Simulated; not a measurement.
# Rh2LaGe2, HSE06: a self-consistent calculation at fixed positions

Program: an electronic-structure code (development build), plane waves with its own PAW datasets. The cell is a known structure type with other elements put in, then strained and with its atoms displaced. It was generated, and needn't be a real material.

## Input

Lengths are in Å, energies in eV and positions fractional. Keys for the starting density, mixing and convergence are left out.

```yaml
crystal:
  lattice:
    - [-0.002694, 4.26863, -0.059205]
    - [4.293639, -0.002694, 0.022643]
    - [2.117127, 2.207082, -5.286433]
  atoms:
    - { symbol: Rh, position: [0.722665, 0.267431, 0.46829] }
    - { symbol: Rh, position: [0.18182, 0.707632, 0.562734] }
    - { symbol: La, position: [0.041948, 0.008938, 0.971327] }
    - { symbol: Ge, position: [0.408425, 0.347811, 0.202265] }
    - { symbol: Ge, position: [0.672906, 0.634063, 0.71867] }
kpoints:
  mp_grid: { grid: [3, 3, 2], shift: [0, 0, 0] }
magnetization:
  spin_polarized: false
scf:
  occupations: { method: cold, width: 0.1202 }
hamiltonian:
  pseudopotentials: { kind: paw }
  xc: hse06
basis:
  ecutwfc: 420
```

## Result

The hybrid ran on the mesh above. Its free energy and density were then corrected to a 5×5×4 mesh, by adding the change that a PBE run showed between the two meshes.

- Free energy: -27658.6067 eV per cell, -5531.7213 eV per atom (its zero depends on the PAW datasets)
- Valence electrons: 73
- k-points at the start of the run: 10
- Spin: not polarised

Electrons near each atom are the smooth valence density's integral over a sphere (radii in Å: Rh 1.40, La 1.40, Ge 1.40). The spheres may overlap, only waves up to 11 Å⁻¹ are summed, and the values aren't ionic charges.

| Atom | Electrons |
|---|---|
| Rh 1 | 16.33 |
| Rh 2 | 16.70 |
| La 3 | 8.16 |
| Ge 4 | 13.06 |
| Ge 5 | 13.94 |

Long-wave Fourier components of the smooth valence density, as its integral over the cell times exp(-iG·r), in electrons:

| h k l | d, Å | Re | Im |
|---|---|---|---|
| 0 0 1 | 5.266 | -19.0 | 4.39 |
| 1 0 1 | 3.994 | -6.95 | 0.53 |
| 0 1 0 | 3.991 | -12.8 | -1.53 |
| 0 1 1 | 3.961 | -14.2 | -4.65 |
| 1 0 0 | 3.917 | -5.55 | 3.19 |
| 1 -1 0 | 3.028 | 1.21 | -11.6 |
| 1 1 1 | 3.025 | 2.06 | -5.67 |
| 1 0 2 | 2.749 | 5.02 | 1.96 |
| 0 1 -1 | 2.732 | 25.7 | -1.79 |
| 0 1 2 | 2.704 | 19.0 | 5.15 |
| 1 0 -1 | 2.675 | 6.49 | -10.6 |
| 1 -1 1 | 2.657 | 20.6 | 2.20 |
| 1 1 2 | 2.637 | 25.5 | 4.89 |
| 0 0 2 | 2.633 | 2.49 | -10.5 |

This state isn't known to be the ground state.
